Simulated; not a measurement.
# Sn5Li10Ag5, r2SCAN: a self-consistent calculation at fixed positions

Program: an electronic-structure code (development build), plane waves with its own PAW datasets. The cell is a slab in vacuum. It was generated, and needn't be a real material.

## Input

Lengths are in Å, energies in eV and positions fractional. Keys for the starting density, mixing and convergence are left out.

```yaml
crystal:
  lattice:
    - [4.725168, 0.0, 0.0]
    - [-0.005069, -4.648544, 0.0]
    - [0.0, 0.0, 31.79397346]
  atoms:
    - { symbol: Sn, position: [0.660389, 0.428961, 0.32600318] }
    - { symbol: Sn, position: [0.123722, 0.832594, 0.42743703] }
    - { symbol: Sn, position: [0.660017, 0.361835, 0.52677797] }
    - { symbol: Sn, position: [0.162222, 0.888464, 0.6297198] }
    - { symbol: Sn, position: [0.650589, 0.321854, 0.73265374] }
    - { symbol: Li, position: [0.177756, 0.826354, 0.3181418] }
    - { symbol: Li, position: [0.630841, 0.344133, 0.42945529] }
    - { symbol: Li, position: [0.115467, 0.858235, 0.5283202] }
    - { symbol: Li, position: [0.674644, 0.283952, 0.62895483] }
    - { symbol: Li, position: [0.125057, 0.842175, 0.72849601] }
    - { symbol: Li, position: [0.118335, 0.36757, 0.26734626] }
    - { symbol: Li, position: [0.650902, 0.880968, 0.37539875] }
    - { symbol: Li, position: [0.133671, 0.311816, 0.47613613] }
    - { symbol: Li, position: [0.595068, 0.818388, 0.57695344] }
    - { symbol: Li, position: [0.132152, 0.272026, 0.68578494] }
    - { symbol: Ag, position: [0.602986, 0.845794, 0.27935746] }
    - { symbol: Ag, position: [0.136649, 0.330714, 0.36746271] }
    - { symbol: Ag, position: [0.635664, 0.814832, 0.4767799] }
    - { symbol: Ag, position: [0.0443, 0.343719, 0.58076337] }
    - { symbol: Ag, position: [0.642682, 0.857645, 0.68125659] }
kpoints:
  mp_grid: { grid: [4, 4, 1], shift: [0.5, 0.5, 0.0] }
magnetization:
  spin_polarized: false
scf:
  occupations: { method: fermi_dirac }
  lower_state_search: "off"
hamiltonian:
  pseudopotentials: { kind: paw }
  xc: r2scan
efield:
  axis: 3
  dipole_correction: true
  amplitude: -0.075
basis:
  ecutwfc: 500
```

## Result

- Free energy: -70266.8381 eV per cell, -3513.3419 eV per atom (its zero depends on the PAW datasets)
- Energy extrapolated to zero smearing: -70266.7112 eV per cell
- Valence electrons: 195
- k-points at the start of the run: 8
- Spin: not polarised

Electrons near each atom are the smooth valence density's integral over a sphere (radii in Å: Sn 1.40, Li 1.40, Ag 1.40). The spheres may overlap, only waves up to 11 Å⁻¹ are summed, and the values aren't ionic charges.

| Atom | Electrons |
|---|---|
| Sn 1 | 12.44 |
| Sn 2 | 12.28 |
| Sn 3 | 12.40 |
| Sn 4 | 12.33 |
| Sn 5 | 12.18 |
| Li 6 | 2.80 |
| Li 7 | 2.61 |
| Li 8 | 2.62 |
| Li 9 | 2.84 |
| Li 10 | 2.50 |
| Li 11 | 2.40 |
| Li 12 | 2.72 |
| Li 13 | 2.72 |
| Li 14 | 2.73 |
| Li 15 | 2.82 |
| Ag 16 | 18.13 |
| Ag 17 | 18.12 |
| Ag 18 | 18.17 |
| Ag 19 | 18.23 |
| Ag 20 | 18.14 |

Long-wave Fourier components of the smooth valence density, as its integral over the cell times exp(-iG·r), in electrons:

| h k l | d, Å | Re | Im |
|---|---|---|---|
| 0 0 1 | 31.794 | -122 | -0.88 |
| 0 0 2 | 15.897 | -5.03 | 1.19 |
| 0 0 3 | 10.598 | 43.3 | 1.29 |
| 0 0 4 | 7.949 | 2.86 | -4.25 |
| 0 0 5 | 6.359 | -29.4 | 2.13 |
| 0 0 6 | 5.299 | 3.97 | 3.44 |
| 1 0 0 | 4.725 | -8.86 | 24.9 |
| 1 0 1 | 4.674 | -11.1 | -4.35 |
| 1 0 -1 | 4.674 | 0.74 | -12.1 |
| 0 1 0 | 4.649 | 2.68 | 5.73 |
| 0 1 1 | 4.600 | 7.54 | 6.12 |
| 0 1 -1 | 4.600 | -5.86 | -10.9 |
| 0 0 7 | 4.542 | 15.7 | -6.48 |
| 1 0 2 | 4.529 | 25.0 | -15.9 |

This state isn't known to be the ground state.
